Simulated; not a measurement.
# O6Na2Ru2, RPBE: a self-consistent calculation at fixed positions

Program: an electronic-structure code (development build), plane waves with its own PAW datasets. The cell is a known structure type with other elements put in, at an estimated volume. It was generated, and needn't be a real material.

## Input

Lengths are in Å, energies in eV and positions fractional. Keys for the starting density, mixing and convergence are left out.

```yaml
crystal:
  lattice:
    - [2.593109, 4.491395, 0.0]
    - [-2.593109, 4.491395, 0.0]
    - [0.0, 0.0, 4.471838]
  atoms:
    - { symbol: O, position: [0.83333, 0.83333, 0.25] }
    - { symbol: O, position: [0.16667, 0.66666, 0.75] }
    - { symbol: O, position: [0.33334, 0.83333, 0.25] }
    - { symbol: O, position: [0.16667, 0.16667, 0.75] }
    - { symbol: O, position: [0.83333, 0.33334, 0.25] }
    - { symbol: O, position: [0.66666, 0.16667, 0.75] }
    - { symbol: Na, position: [0.3333, 0.3334, 0.25] }
    - { symbol: Na, position: [0.6666, 0.6667, 0.75] }
    - { symbol: Ru, position: [0.0, 0.0, 0.0] }
    - { symbol: Ru, position: [0.0, 0.0, 0.5] }
kpoints:
  mp_grid: { grid: [4, 4, 4], shift: [0.0, 0.0, 0.0] }
magnetization:
  spin_polarized: false
scf:
  occupations: { method: fermi_dirac }
  lower_state_search: "off"
hamiltonian:
  pseudopotentials: { kind: paw }
  xc: rpbe
basis:
  ecutwfc: 420
```

## Result

- Free energy: -18157.3281 eV per cell, -1815.7328 eV per atom (its zero depends on the PAW datasets)
- Energy extrapolated to zero smearing: -18157.2446 eV per cell
- Valence electrons: 86
- k-points at the start of the run: 21
- Spin: not polarised

Electrons near each atom are the smooth valence density's integral over a sphere (radii in Å: O 0.95, Na 1.40, Ru 1.40). The spheres may overlap, only waves up to 11 Å⁻¹ are summed, and the values aren't ionic charges.

| Atom | Electrons |
|---|---|
| O 1 | 5.79 |
| O 2 | 5.79 |
| O 3 | 5.79 |
| O 4 | 5.79 |
| O 5 | 5.79 |
| O 6 | 5.79 |
| Na 7 | 8.27 |
| Na 8 | 8.27 |
| Ru 9 | 17.54 |
| Ru 10 | 17.54 |

Long-wave Fourier components of the smooth valence density, as its integral over the cell times exp(-iG·r), in electrons:

| h k l | d, Å | Re | Im |
|---|---|---|---|
| 0 1 0 | 4.491 | 22.3 | 0.00 |
| 1 0 0 | 4.491 | 22.3 | 0.00 |
| 1 1 0 | 4.491 | 22.3 | 0.00 |
| 0 1 1 | 3.169 | -3.71 | 0.00 |
| 0 1 -1 | 3.169 | 3.71 | 0.00 |
| 1 0 1 | 3.169 | -3.71 | 0.00 |
| 1 0 -1 | 3.169 | 3.71 | 0.00 |
| 1 1 1 | 3.169 | 3.71 | 0.00 |
| 1 1 -1 | 3.169 | -3.71 | 0.00 |
| 1 -1 0 | 2.593 | 21.0 | 0.01 |
| 1 2 0 | 2.593 | 21.0 | 0.00 |
| 2 1 0 | 2.593 | 21.0 | 0.00 |
| 0 2 0 | 2.246 | -2.35 | 0.00 |
| 2 0 0 | 2.246 | -2.35 | 0.00 |

This state isn't known to be the ground state.
